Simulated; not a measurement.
# CsHgF3, PBE: a self-consistent calculation at fixed positions

Program: an electronic-structure code (development build), plane waves with its own PAW datasets. The cell is a slab in vacuum. It was generated, and needn't be a real material.

## Input

Lengths are in Å, energies in eV and positions fractional. Keys for the starting density, mixing and convergence are left out.

```yaml
crystal:
  lattice:
    - [4.493966, 0.0, 0.0]
    - [0.13087, 4.477884, 0.0]
    - [0.0, 0.0, 19.79523515]
  atoms:
    - { symbol: Cs, position: [0.893021, 0.013074, 0.43736327] }
    - { symbol: Hg, position: [0.493691, 0.509588, 0.54774612] }
    - { symbol: F, position: [0.527158, 0.973427, 0.54962358] }
    - { symbol: F, position: [0.985289, 0.484463, 0.57060374] }
    - { symbol: F, position: [0.56101, 0.500305, 0.42939626] }
kpoints:
  mp_grid: { grid: [4, 4, 1], shift: [0.0, 0.5, 0.0] }
magnetization:
  spin_polarized: false
scf:
  occupations: { method: gaussian, width: 0.0832 }
  lower_state_search: "off"
hamiltonian:
  pseudopotentials: { kind: paw }
  xc: pbe
efield:
  axis: 3
  dipole_correction: true
  amplitude: -0.136
basis:
  ecutwfc: 420
```

## Result

- Free energy: -21909.8768 eV per cell, -4381.9754 eV per atom (its zero depends on the PAW datasets)
- Energy extrapolated to zero smearing: -21909.8768 eV per cell
- Valence electrons: 50
- k-points at the start of the run: 8
- Spin: not polarised

Electrons near each atom are the smooth valence density's integral over a sphere (radii in Å: Cs 1.40, Hg 1.40, F 0.96). The spheres may overlap, only waves up to 11 Å⁻¹ are summed, and the values aren't ionic charges.

| Atom | Electrons |
|---|---|
| Cs 1 | 6.72 |
| Hg 2 | 18.39 |
| F 3 | 6.67 |
| F 4 | 6.62 |
| F 5 | 6.66 |

Long-wave Fourier components of the smooth valence density, as its integral over the cell times exp(-iG·r), in electrons:

| h k l | d, Å | Re | Im |
|---|---|---|---|
| 0 0 1 | 19.795 | -46.2 | 4.69 |
| 0 0 2 | 9.898 | 35.6 | -9.10 |
| 0 0 3 | 6.598 | -20.9 | 12.9 |
| 0 0 4 | 4.949 | 5.27 | -15.5 |
| 1 0 0 | 4.492 | -17.4 | 6.76 |
| 0 1 0 | 4.478 | -17.0 | 0.96 |
| 1 0 1 | 4.381 | 18.5 | -8.83 |
| 1 0 -1 | 4.381 | 14.8 | -3.37 |
| 0 1 1 | 4.367 | 15.2 | -5.50 |
| 0 1 -1 | 4.367 | 16.1 | 3.58 |
| 1 0 2 | 4.090 | -17.7 | 9.67 |
| 1 0 -2 | 4.090 | -11.3 | -1.02 |
| 0 1 2 | 4.080 | -11.1 | 9.10 |
| 0 1 -2 | 4.080 | -12.9 | -7.24 |

This state isn't known to be the ground state.
